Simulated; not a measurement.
# Ga2Cr6, PBE0: a self-consistent calculation at fixed positions

Program: an electronic-structure code (development build), plane waves with its own PAW datasets. The cell is a known structure type with other elements put in, at an estimated volume. It was generated, and needn't be a real material.

## Input

Lengths are in Å, energies in eV and positions fractional. Keys for the starting density, mixing and convergence are left out.

```yaml
crystal:
  lattice:
    - [4.730656, 0.0, 0.0]
    - [0.0, 4.730656, 0.0]
    - [0.0, 0.0, 4.730656]
  atoms:
    - { symbol: Ga, position: [0.0, 0.0, 0.0] }
    - { symbol: Ga, position: [0.5, 0.5, 0.5] }
    - { symbol: Cr, position: [0.25, 0.0, 0.5] }
    - { symbol: Cr, position: [0.5, 0.75, 0.0] }
    - { symbol: Cr, position: [0.75, 0.0, 0.5] }
    - { symbol: Cr, position: [0.5, 0.25, 0.0] }
    - { symbol: Cr, position: [0.0, 0.5, 0.75] }
    - { symbol: Cr, position: [0.0, 0.5, 0.25] }
kpoints:
  mp_grid: { grid: [2, 2, 2], shift: [0, 0, 0] }
magnetization:
  spin_polarized: false
scf:
  occupations: { method: gaussian, width: 0.0227 }
hamiltonian:
  pseudopotentials: { kind: paw }
  xc: pbe0
basis:
  ecutwfc: 420
```

## Result

The hybrid ran on the mesh above. Its free energy and density were then corrected to a 4×4×4 mesh, by adding the change that a PBE run showed between the two meshes.

- Free energy: -27820.5916 eV per cell, -3477.5740 eV per atom (its zero depends on the PAW datasets)
- Valence electrons: 110
- k-points at the start of the run: 4
- Spin: not polarised

Electrons near each atom are the smooth valence density's integral over a sphere (radii in Å: Ga 1.40, Cr 1.40). The spheres may overlap, only waves up to 11 Å⁻¹ are summed, and the values aren't ionic charges.

| Atom | Electrons |
|---|---|
| Ga 1 | 12.54 |
| Ga 2 | 12.54 |
| Cr 3 | 13.60 |
| Cr 4 | 13.60 |
| Cr 5 | 13.60 |
| Cr 6 | 13.60 |
| Cr 7 | 13.60 |
| Cr 8 | 13.60 |

Long-wave Fourier components of the smooth valence density, as its integral over the cell times exp(-iG·r), in electrons:

| h k l | d, Å | Re | Im |
|---|---|---|---|
| 0 1 1 | 3.345 | -0.81 | 0.00 |
| 0 1 -1 | 3.345 | -0.81 | 0.00 |
| 1 0 1 | 3.345 | -0.81 | 0.00 |
| 1 0 -1 | 3.345 | -0.81 | 0.00 |
| 1 1 0 | 3.345 | -0.81 | 0.00 |
| 1 -1 0 | 3.345 | -0.81 | 0.00 |
| 0 0 2 | 2.365 | 31.3 | 0.00 |
| 0 2 0 | 2.365 | 31.3 | 0.00 |
| 2 0 0 | 2.365 | 31.3 | 0.00 |
| 0 1 2 | 2.116 | 27.5 | 0.00 |
| 0 1 -2 | 2.116 | 27.5 | 0.00 |
| 0 2 1 | 2.116 | -27.5 | 0.00 |
| 0 2 -1 | 2.116 | -27.5 | 0.00 |
| 1 0 2 | 2.116 | -27.5 | 0.00 |

This state isn't known to be the ground state.
